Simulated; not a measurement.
# C4O4, Hartree-Fock: a self-consistent calculation at fixed positions

Program: an electronic-structure code (development build), plane waves with its own PAW datasets. The cell is strained, with displaced atoms. It was generated, and needn't be a real material.

## Input

Lengths are in Å, energies in eV and positions fractional. Keys for the starting density, mixing and convergence are left out.

```yaml
crystal:
  lattice:
    - [5.7323494, 0.01088306, -0.00088663]
    - [0.01088306, 5.67292393, -0.00245621]
    - [-0.00088663, -0.00245621, 5.72122651]
  atoms:
    - { symbol: C, position: [0.96116264, 0.95371107, 0.95484885] }
    - { symbol: C, position: [0.54657047, 0.04602602, 0.46095895] }
    - { symbol: C, position: [0.47157048, 0.54318763, 0.05118186] }
    - { symbol: C, position: [0.03933975, 0.4558803, 0.54993554] }
    - { symbol: O, position: [0.06232202, 0.06468318, 0.06580447] }
    - { symbol: O, position: [0.43909465, 0.94063475, 0.56103273] }
    - { symbol: O, position: [0.55874868, 0.42902724, 0.9389646] }
    - { symbol: O, position: [0.92610793, 0.5615656, 0.4338384] }
kpoints:
  mp_grid: { grid: [2, 2, 2], shift: [0, 0, 0] }
magnetization:
  spin_polarized: false
scf:
  occupations: { method: fermi_dirac }
hamiltonian:
  pseudopotentials: { kind: paw }
  xc: hf
basis:
  ecutwfc: 420
```

## Result

The hybrid ran on the mesh above. Its free energy and density were then corrected to a 3×3×3 mesh, by adding the change that a PBE run showed between the two meshes.

- Free energy: -3216.1040 eV per cell, -402.0130 eV per atom (its zero depends on the PAW datasets)
- Valence electrons: 40
- k-points at the start of the run: 8
- Spin: not polarised

Electrons near each atom are the smooth valence density's integral over a sphere (radii in Å: C 1.06, O 0.95). The spheres may overlap, only waves up to 11 Å⁻¹ are summed, and the values aren't ionic charges.

| Atom | Electrons |
|---|---|
| C 1 | 5.08 |
| C 2 | 5.29 |
| C 3 | 5.26 |
| C 4 | 4.84 |
| O 5 | 6.20 |
| O 6 | 6.27 |
| O 7 | 6.26 |
| O 8 | 6.12 |

Long-wave Fourier components of the smooth valence density, as its integral over the cell times exp(-iG·r), in electrons:

| h k l | d, Å | Re | Im |
|---|---|---|---|
| 1 0 0 | 5.732 | -0.27 | 0.67 |
| 0 0 1 | 5.721 | -0.04 | -0.25 |
| 0 1 0 | 5.673 | 0.10 | -0.47 |
| 1 0 -1 | 4.050 | -0.09 | 3.60 |
| 1 0 1 | 4.049 | 0.39 | -4.36 |
| 1 1 0 | 4.040 | -0.06 | -4.37 |
| 0 1 -1 | 4.030 | -0.28 | -4.43 |
| 0 1 1 | 4.027 | 0.04 | -4.02 |
| 1 -1 0 | 4.024 | 0.24 | -4.84 |
| 1 1 -1 | 3.301 | 23.3 | -0.09 |
| 1 1 1 | 3.299 | 22.2 | 0.66 |
| 1 -1 1 | 3.292 | 22.5 | -1.08 |
| 1 -1 -1 | 3.291 | 22.7 | 0.94 |
| 2 0 0 | 2.866 | 18.8 | 0.08 |

This state isn't known to be the ground state.
